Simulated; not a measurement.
# LuGe3, PBE0: a self-consistent calculation at fixed positions

Program: an electronic-structure code (development build), plane waves with its own PAW datasets. The cell is a known structure type with other elements put in, then strained and with its atoms displaced. It was generated, and needn't be a real material.

## Input

Lengths are in Å, energies in eV and positions fractional. Keys for the starting density, mixing and convergence are left out.

```yaml
crystal:
  lattice:
    - [4.298119, 0.094525, 0.032656]
    - [0.094525, 4.237878, 0.06405]
    - [0.032656, 0.06405, 4.251995]
  atoms:
    - { symbol: Lu, position: [0.034041, 0.991929, 0.982472] }
    - { symbol: Ge, position: [0.05496, 0.52836, 0.516283] }
    - { symbol: Ge, position: [0.551827, 0.058406, 0.486951] }
    - { symbol: Ge, position: [0.455991, 0.513431, 0.997846] }
kpoints:
  mp_grid: { grid: [3, 3, 3], shift: [0, 0, 0] }
magnetization:
  spin_polarized: false
scf:
  occupations: { method: fermi_dirac }
hamiltonian:
  pseudopotentials: { kind: paw }
  xc: pbe0
basis:
  ecutwfc: 420
```

## Result

The hybrid ran on the mesh above. Its free energy and density were then corrected to a 4×4×4 mesh, by adding the change that a PBE run showed between the two meshes.

- Free energy: -27618.1082 eV per cell, -6904.5271 eV per atom (its zero depends on the PAW datasets)
- Valence electrons: 67
- k-points at the start of the run: 14
- Spin: not polarised

Electrons near each atom are the smooth valence density's integral over a sphere (radii in Å: Lu 1.40, Ge 1.40). The spheres may overlap, only waves up to 11 Å⁻¹ are summed, and the values aren't ionic charges.

| Atom | Electrons |
|---|---|
| Lu 1 | 22.96 |
| Ge 2 | 12.92 |
| Ge 3 | 12.86 |
| Ge 4 | 12.96 |

Long-wave Fourier components of the smooth valence density, as its integral over the cell times exp(-iG·r), in electrons:

| h k l | d, Å | Re | Im |
|---|---|---|---|
| 1 0 0 | 4.295 | 8.80 | -7.64 |
| 0 0 1 | 4.250 | 8.84 | 2.62 |
| 0 1 0 | 4.233 | 8.30 | -0.04 |
| 1 1 0 | 3.083 | 10.8 | 10.2 |
| 0 1 1 | 3.045 | 7.33 | 3.54 |
| 1 0 1 | 3.043 | 8.48 | -2.73 |
| 1 0 -1 | 3.000 | 6.33 | -9.52 |
| 0 1 -1 | 2.956 | 8.31 | 3.36 |
| 1 -1 0 | 2.951 | 6.25 | 0.12 |
| 1 1 1 | 2.534 | 38.0 | -9.09 |
| 1 1 -1 | 2.459 | 36.6 | -12.0 |
| 1 -1 -1 | 2.436 | 38.6 | -3.46 |
| 1 -1 1 | 2.412 | 38.8 | -0.39 |
| 2 0 0 | 2.147 | 30.8 | -11.1 |

This state isn't known to be the ground state.
